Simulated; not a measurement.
# Cd2Al6, a composed functional: a self-consistent calculation at fixed positions

Program: an electronic-structure code (development build), plane waves with its own PAW datasets. The cell is a known structure type with other elements put in, then strained and with its atoms displaced. It was generated, and needn't be a real material.

## Input

Lengths are in Å, energies in eV and positions fractional. Keys for the starting density, mixing and convergence are left out.

```yaml
crystal:
  lattice:
    - [6.236711, -0.040656, -0.043909]
    - [-3.153565, 5.396465, -0.003816]
    - [-0.035291, -0.023917, 5.014368]
  atoms:
    - { symbol: Cd, position: [0.295174, 0.669538, 0.313957] }
    - { symbol: Cd, position: [0.721174, 0.36405, 0.769547] }
    - { symbol: Al, position: [0.809132, 0.657283, 0.304649] }
    - { symbol: Al, position: [0.1753, 0.794412, 0.756984] }
    - { symbol: Al, position: [0.345969, 0.102646, 0.230338] }
    - { symbol: Al, position: [0.136679, 0.283898, 0.727078] }
    - { symbol: Al, position: [0.819849, 0.148796, 0.265939] }
    - { symbol: Al, position: [0.646528, 0.822537, 0.729988] }
kpoints:
  mp_grid: { grid: [4, 4, 4], shift: [0.5, 0.0, 0.5] }
magnetization:
  spin_polarized: false
scf:
  occupations: { method: fermi_dirac }
  lower_state_search: "off"
hamiltonian:
  pseudopotentials: { kind: paw }
  xc: { exchange: { pbe: 0.48, slater: 0.52 }, correlation: lyp }
basis:
  ecutwfc: 420
```

## Result

- Free energy: -19412.3265 eV per cell, -2426.5408 eV per atom (its zero depends on the PAW datasets)
- Energy extrapolated to zero smearing: -19412.2656 eV per cell
- Valence electrons: 58
- k-points at the start of the run: 32
- Spin: not polarised

Electrons near each atom are the smooth valence density's integral over a sphere (radii in Å: Cd 1.40, Al 1.40). The spheres may overlap, only waves up to 11 Å⁻¹ are summed, and the values aren't ionic charges.

| Atom | Electrons |
|---|---|
| Cd 1 | 18.91 |
| Cd 2 | 18.81 |
| Al 3 | 1.86 |
| Al 4 | 1.98 |
| Al 5 | 1.89 |
| Al 6 | 1.83 |
| Al 7 | 1.88 |
| Al 8 | 1.90 |

Long-wave Fourier components of the smooth valence density, as its integral over the cell times exp(-iG·r), in electrons:

| h k l | d, Å | Re | Im |
|---|---|---|---|
| 1 -1 0 | 5.425 | -22.3 | -1.11 |
| 0 1 0 | 5.376 | -17.4 | 2.68 |
| 1 0 0 | 5.364 | -6.70 | 0.71 |
| 0 0 1 | 5.014 | -5.51 | 1.33 |
| 1 -1 -1 | 3.696 | -17.2 | -6.51 |
| 1 0 -1 | 3.694 | 27.6 | 5.47 |
| 0 1 -1 | 3.684 | -20.2 | -3.31 |
| 1 -1 1 | 3.669 | 22.5 | -5.23 |
| 0 1 1 | 3.649 | 23.9 | -10.2 |
| 1 0 1 | 3.632 | -25.2 | 8.42 |
| 1 -2 0 | 3.125 | 25.9 | 4.51 |
| 2 -1 0 | 3.118 | 23.3 | 0.66 |
| 1 1 0 | 3.090 | 24.2 | -4.45 |
| 2 -2 0 | 2.713 | -3.55 | -0.03 |

This state isn't known to be the ground state.
